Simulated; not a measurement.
# AuPtSr2Sb2, a composed functional: a self-consistent calculation at fixed positions

Program: an electronic-structure code (development build), plane waves with its own PAW datasets. The cell is a crystal's, with a point defect. It was generated, and needn't be a real material.

## Input

Lengths are in Å, energies in eV and positions fractional. Keys for the starting density, mixing and convergence are left out.

```yaml
crystal:
  lattice:
    - [2.359778, 4.094606, 0.004354]
    - [-2.35764, 4.093372, -0.012729]
    - [0.031796, -0.009, 8.753224]
  atoms:
    - { symbol: Au, position: [0.992961, 0.989841, 0.003392] }
    - { symbol: Pt, position: [0.027755, 0.983393, 0.497319] }
    - { symbol: Sr, position: [0.320075, 0.350372, 0.255682] }
    - { symbol: Sr, position: [0.668724, 0.652819, 0.756625] }
    - { symbol: Sb, position: [0.343246, 0.326181, 0.750057] }
    - { symbol: Sb, position: [0.662635, 0.657932, 0.254831] }
kpoints:
  mp_grid: { grid: [5, 5, 2], shift: [0.0, 0.0, 0.0] }
magnetization:
  spin_polarized: false
scf:
  occupations: { method: fermi_dirac, width: 0.0742 }
  lower_state_search: "off"
hamiltonian:
  pseudopotentials: { kind: paw }
  xc: { exchange: { rpbe: 0.25, pbe: 0.75 }, correlation: vwn5 }
basis:
  ecutwfc: 420
```

## Result

- Free energy: -46132.7952 eV per cell, -7688.7992 eV per atom (its zero depends on the PAW datasets)
- Energy extrapolated to zero smearing: -46132.7362 eV per cell
- Valence electrons: 87
- k-points at the start of the run: 26
- Spin: not polarised

Electrons near each atom are the smooth valence density's integral over a sphere (radii in Å: Au 1.40, Pt 1.40, Sr 1.40, Sb 1.40). The spheres may overlap, only waves up to 11 Å⁻¹ are summed, and the values aren't ionic charges.

| Atom | Electrons |
|---|---|
| Au 1 | 17.73 |
| Pt 2 | 16.69 |
| Sr 3 | 8.33 |
| Sr 4 | 8.32 |
| Sb 5 | 13.30 |
| Sb 6 | 13.30 |

Long-wave Fourier components of the smooth valence density, as its integral over the cell times exp(-iG·r), in electrons:

| h k l | d, Å | Re | Im |
|---|---|---|---|
| 0 0 1 | 8.753 | 0.56 | -0.66 |
| 0 0 2 | 4.377 | -7.02 | 1.57 |
| 1 1 0 | 4.094 | 12.4 | 0.17 |
| 1 0 0 | 4.088 | 10.5 | -1.73 |
| 0 1 0 | 4.087 | 9.78 | 1.87 |
| 0 1 -1 | 3.713 | -7.56 | -0.86 |
| 1 0 1 | 3.712 | 8.56 | 1.78 |
| 1 1 -1 | 3.711 | 9.27 | 3.13 |
| 1 1 1 | 3.705 | -7.30 | 1.45 |
| 1 0 -1 | 3.697 | -6.12 | 4.18 |
| 0 1 1 | 3.692 | 9.75 | 0.12 |
| 0 1 -2 | 2.998 | 37.4 | 3.16 |
| 1 0 2 | 2.995 | 35.8 | -2.12 |
| 1 1 -2 | 2.993 | 34.3 | 1.55 |

This state isn't known to be the ground state.
